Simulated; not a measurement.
# LaPb3, r2SCAN: a self-consistent calculation at fixed positions

Program: an electronic-structure code (development build), plane waves with its own PAW datasets. The cell is strained, with displaced atoms. It was generated, and needn't be a real material.

## Input

Lengths are in Å, energies in eV and positions fractional. Keys for the starting density, mixing and convergence are left out.

```yaml
crystal:
  lattice:
    - [4.854876, 0.080126, -0.152172]
    - [0.080126, 4.735963, 0.008338]
    - [-0.152172, 0.008338, 4.901628]
  atoms:
    - { symbol: La, position: [0.979328, 0.981953, 0.034139] }
    - { symbol: Pb, position: [0.001869, 0.491863, 0.510808] }
    - { symbol: Pb, position: [0.500631, 0.002793, 0.494368] }
    - { symbol: Pb, position: [0.5177, 0.470009, 0.008479] }
kpoints:
  mp_grid: { grid: [4, 4, 4], shift: [0.5, 0.0, 0.5] }
magnetization:
  spin_polarized: false
scf:
  occupations: { method: fermi_dirac, width: 0.1261 }
  lower_state_search: "off"
hamiltonian:
  pseudopotentials: { kind: paw }
  xc: r2scan
basis:
  ecutwfc: 500
```

## Result

- Free energy: -42029.1734 eV per cell, -10507.2933 eV per atom (its zero depends on the PAW datasets)
- Energy extrapolated to zero smearing: -42029.1171 eV per cell
- Valence electrons: 53
- k-points at the start of the run: 32
- Spin: not polarised

Electrons near each atom are the smooth valence density's integral over a sphere (radii in Å: La 1.40, Pb 1.40). The spheres may overlap, only waves up to 11 Å⁻¹ are summed, and the values aren't ionic charges.

| Atom | Electrons |
|---|---|
| La 1 | 8.25 |
| Pb 2 | 12.11 |
| Pb 3 | 12.11 |
| Pb 4 | 12.13 |

Long-wave Fourier components of the smooth valence density, as its integral over the cell times exp(-iG·r), in electrons:

| h k l | d, Å | Re | Im |
|---|---|---|---|
| 0 0 1 | 4.894 | -3.76 | -1.76 |
| 1 0 0 | 4.846 | -3.61 | 2.04 |
| 0 1 0 | 4.734 | -3.48 | -1.92 |
| 1 0 -1 | 3.556 | -3.97 | 1.43 |
| 1 1 0 | 3.445 | -3.85 | 1.69 |
| 0 1 1 | 3.411 | -3.66 | -1.94 |
| 0 1 -1 | 3.394 | -3.77 | 0.97 |
| 1 0 1 | 3.341 | -3.62 | 1.90 |
| 1 -1 0 | 3.331 | -4.08 | -1.94 |
| 1 1 -1 | 2.873 | 24.6 | 2.92 |
| 1 -1 -1 | 2.815 | 24.1 | -1.00 |
| 1 1 1 | 2.764 | 23.9 | 0.16 |
| 1 -1 1 | 2.696 | 22.5 | -3.46 |
| 0 0 2 | 2.447 | 19.8 | -2.07 |

This state isn't known to be the ground state.
